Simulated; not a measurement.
# Li2AgAl, r2SCAN: a self-consistent calculation at fixed positions

Program: an electronic-structure code (development build), plane waves with its own PAW datasets. The cell is strained, with displaced atoms. It was generated, and needn't be a real material.

## Input

Lengths are in Å, energies in eV and positions fractional. Keys for the starting density, mixing and convergence are left out.

```yaml
crystal:
  lattice:
    - [0.024775, 3.240202, 3.22488]
    - [3.237076, 0.02038, 3.229274]
    - [3.245081, 3.252601, 0.012376]
  atoms:
    - { symbol: Li, position: [0.497023, 0.549347, 0.481244] }
    - { symbol: Ag, position: [0.715507, 0.732876, 0.780418] }
    - { symbol: Al, position: [0.937367, 0.017126, 0.003285] }
    - { symbol: Li, position: [0.259125, 0.247838, 0.256277] }
kpoints:
  mp_grid: { grid: [5, 5, 5], shift: [0.0, 0.5, 0.0] }
magnetization:
  spin_polarized: false
scf:
  occupations: { method: methfessel_paxton, width: 0.2327 }
  lower_state_search: "off"
hamiltonian:
  pseudopotentials: { kind: paw }
  xc: r2scan
basis:
  ecutwfc: 500
```

## Result

- Free energy: -8555.2498 eV per cell, -2138.8125 eV per atom (its zero depends on the PAW datasets)
- Energy extrapolated to zero smearing: -8555.2481 eV per cell
- Valence electrons: 28
- k-points at the start of the run: 63
- Spin: not polarised

Electrons near each atom are the smooth valence density's integral over a sphere (radii in Å: Li 1.40, Ag 1.40, Al 1.40). The spheres may overlap, only waves up to 11 Å⁻¹ are summed, and the values aren't ionic charges.

| Atom | Electrons |
|---|---|
| Li 1 | 2.73 |
| Ag 2 | 18.13 |
| Al 3 | 1.92 |
| Li 4 | 2.71 |

Long-wave Fourier components of the smooth valence density, as the integral over the cell of the density times exp(-iG·r), in electrons:

| h k l | d, Å | Re | Im |
|---|---|---|---|
| 1 1 1 | 3.750 | 1.01 | -11.6 |
| 0 0 1 | 3.731 | 1.60 | 11.8 |
| 0 1 0 | 3.719 | -2.53 | 12.8 |
| 1 0 0 | 3.712 | -4.42 | 12.4 |
| 1 0 1 | 3.236 | -12.7 | 0.38 |
| 0 1 1 | 3.228 | -12.6 | 0.69 |
| 1 1 0 | 3.221 | -12.0 | -4.53 |
| 1 1 2 | 2.297 | 12.9 | -0.85 |
| 1 2 1 | 2.286 | 12.4 | 1.49 |
| 2 1 1 | 2.286 | 12.3 | 2.87 |
| 0 1 -1 | 2.280 | 12.3 | 2.31 |
| 1 0 -1 | 2.274 | 12.0 | 3.67 |
| 1 -1 0 | 2.274 | 12.7 | 1.44 |
| 2 1 2 | 1.958 | -3.12 | 6.50 |

This state isn't known to be the ground state.
